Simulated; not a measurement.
# Bi2Fe2O6, PBE: a self-consistent calculation at fixed positions

Program: an electronic-structure code (development build), plane waves with its own PAW datasets. The cell matches entry 2102910 of the Crystallography Open Database, at 1.050 times its volume per atom.

## Input

Lengths are in Å, energies in eV and positions fractional. Keys for the starting density, mixing and convergence are left out.

```yaml
crystal:
  lattice:
    - [5.679181, 0.0, 0.0]
    - [-2.83959, 4.918323, 0.0]
    - [-2.83959, 1.639441, 4.710059]
  atoms:
    - { symbol: Bi, position: [0.0, 0.0, 0.0] }
    - { symbol: Bi, position: [0.5, 0.5, 0.5] }
    - { symbol: Fe, position: [0.22067, 0.77933, 0.66201] }
    - { symbol: Fe, position: [0.72067, 0.27933, 0.16201] }
    - { symbol: O, position: [0.40026, 0.06504, 0.85768] }
    - { symbol: O, position: [0.93496, 0.47754, 0.85768] }
    - { symbol: O, position: [0.52246, 0.59974, 0.85768] }
    - { symbol: O, position: [0.43496, 0.09974, 0.35768] }
    - { symbol: O, position: [0.02246, 0.56504, 0.35768] }
    - { symbol: O, position: [0.90026, 0.97754, 0.35768] }
kpoints:
  mp_grid: { grid: [4, 4, 4], shift: [0.0, 0.0, 0.0] }
magnetization:
  spin_polarized: false
scf:
  occupations: { method: fermi_dirac }
  lower_state_search: "off"
hamiltonian:
  pseudopotentials: { kind: paw }
  xc: pbe
basis:
  ecutwfc: 420
```

## Result

- Free energy: -37153.7217 eV per cell, -3715.3722 eV per atom (its zero depends on the PAW datasets)
- Energy extrapolated to zero smearing: -37153.5402 eV per cell
- Valence electrons: 98
- k-points at the start of the run: 13
- Spin: not polarised

Electrons near each atom are the smooth valence density's integral over a sphere (radii in Å: Bi 1.40, Fe 1.40, O 0.95). The spheres may overlap, only waves up to 11 Å⁻¹ are summed, and the values aren't ionic charges.

| Atom | Electrons |
|---|---|
| Bi 1 | 12.57 |
| Bi 2 | 12.57 |
| Fe 3 | 15.87 |
| Fe 4 | 15.87 |
| O 5 | 5.59 |
| O 6 | 5.59 |
| O 7 | 5.59 |
| O 8 | 5.59 |
| O 9 | 5.59 |
| O 10 | 5.59 |

Long-wave Fourier components of the smooth valence density, as its integral over the cell times exp(-iG·r), in electrons:

| h k l | d, Å | Re | Im |
|---|---|---|---|
| 0 1 1 | 4.037 | -10.2 | -16.0 |
| 1 0 -1 | 4.037 | -10.2 | 16.0 |
| 1 -1 0 | 4.037 | -10.2 | -16.0 |
| 0 1 -1 | 2.869 | 26.8 | -8.67 |
| 1 0 1 | 2.869 | 26.8 | 8.67 |
| 1 -1 -2 | 2.869 | 26.8 | -8.67 |
| 1 1 0 | 2.840 | 27.1 | 0.00 |
| 1 -2 -1 | 2.840 | 27.1 | 0.00 |
| 2 -1 -1 | 2.840 | 27.1 | 0.00 |
| 1 1 1 | 2.432 | 8.48 | -6.75 |
| 1 1 -1 | 2.432 | -8.48 | -6.75 |
| 1 -2 0 | 2.432 | 8.48 | -6.75 |
| 1 -2 -2 | 2.432 | -8.48 | -6.75 |
| 2 -1 0 | 2.432 | -8.48 | 6.75 |

This state isn't known to be the ground state.
